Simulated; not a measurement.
# Y2Te2, a composed functional: a self-consistent calculation at fixed positions

Program: an electronic-structure code (development build), plane waves with its own PAW datasets. The cell is a known structure type with other elements put in, then strained and with its atoms displaced. It was generated, and needn't be a real material.

## Input

Lengths are in Å, energies in eV and positions fractional. Keys for the starting density, mixing and convergence are left out.

```yaml
crystal:
  lattice:
    - [4.385848, 0.039749, 0.013465]
    - [-2.1585, 3.881672, -0.070689]
    - [0.022001, -0.120664, 7.362601]
  atoms:
    - { symbol: "Y", position: [0.932084, 0.034818, 0.001306] }
    - { symbol: "Y", position: [0.004192, 0.013447, 0.504039] }
    - { symbol: Te, position: [0.381419, 0.586494, 0.24764] }
    - { symbol: Te, position: [0.668429, 0.332061, 0.729777] }
kpoints:
  mp_grid: { grid: [3, 3, 2], shift: [0, 0, 0] }
magnetization:
  spin_polarized: false
scf:
  occupations: { method: fermi_dirac, width: 0.0124 }
hamiltonian:
  pseudopotentials: { kind: paw }
  xc:
    exchange: hjs_pbesol
    correlation: pbesol
    exx: { coeff: 0.227, omega: 0.193 }
basis:
  ecutwfc: 420
```

## Result

The hybrid ran on the mesh above. Its free energy and density were then corrected to a 5×5×3 mesh, by adding the change that a PBEsol run showed between the two meshes.

- Free energy: -21476.1049 eV per cell, -5369.0262 eV per atom (its zero depends on the PAW datasets)
- Valence electrons: 54
- k-points at the start of the run: 10
- Spin: not polarised

Electrons near each atom are the smooth valence density's integral over a sphere (radii in Å: Y 1.40, Te 1.40). The spheres may overlap, only waves up to 11 Å⁻¹ are summed, and the values aren't ionic charges.

| Atom | Electrons |
|---|---|
| Y 1 | 8.85 |
| Y 2 | 8.85 |
| Te 3 | 14.27 |
| Te 4 | 14.26 |

Long-wave Fourier components of the smooth valence density, as its integral over the cell times exp(-iG·r), in electrons:

| h k l | d, Å | Re | Im |
|---|---|---|---|
| 0 0 1 | 7.359 | -1.64 | 0.04 |
| 0 1 0 | 3.900 | -2.16 | -6.13 |
| 1 0 0 | 3.852 | -1.18 | 4.82 |
| 1 -1 0 | 3.793 | 9.22 | 5.62 |
| 0 0 2 | 3.680 | -9.14 | -3.57 |
| 0 1 -1 | 3.494 | -14.3 | -3.57 |
| 1 0 -1 | 3.428 | 16.1 | -1.34 |
| 1 -1 1 | 3.402 | 18.4 | -3.63 |
| 0 1 1 | 3.400 | 14.8 | 4.39 |
| 1 0 1 | 3.398 | -16.0 | 4.07 |
| 1 -1 -1 | 3.342 | -19.1 | 12.5 |
| 0 1 -2 | 2.721 | 22.1 | 0.42 |
| 1 0 -2 | 2.675 | 17.0 | -0.60 |
| 1 -1 2 | 2.670 | 8.42 | 2.52 |

This state isn't known to be the ground state.
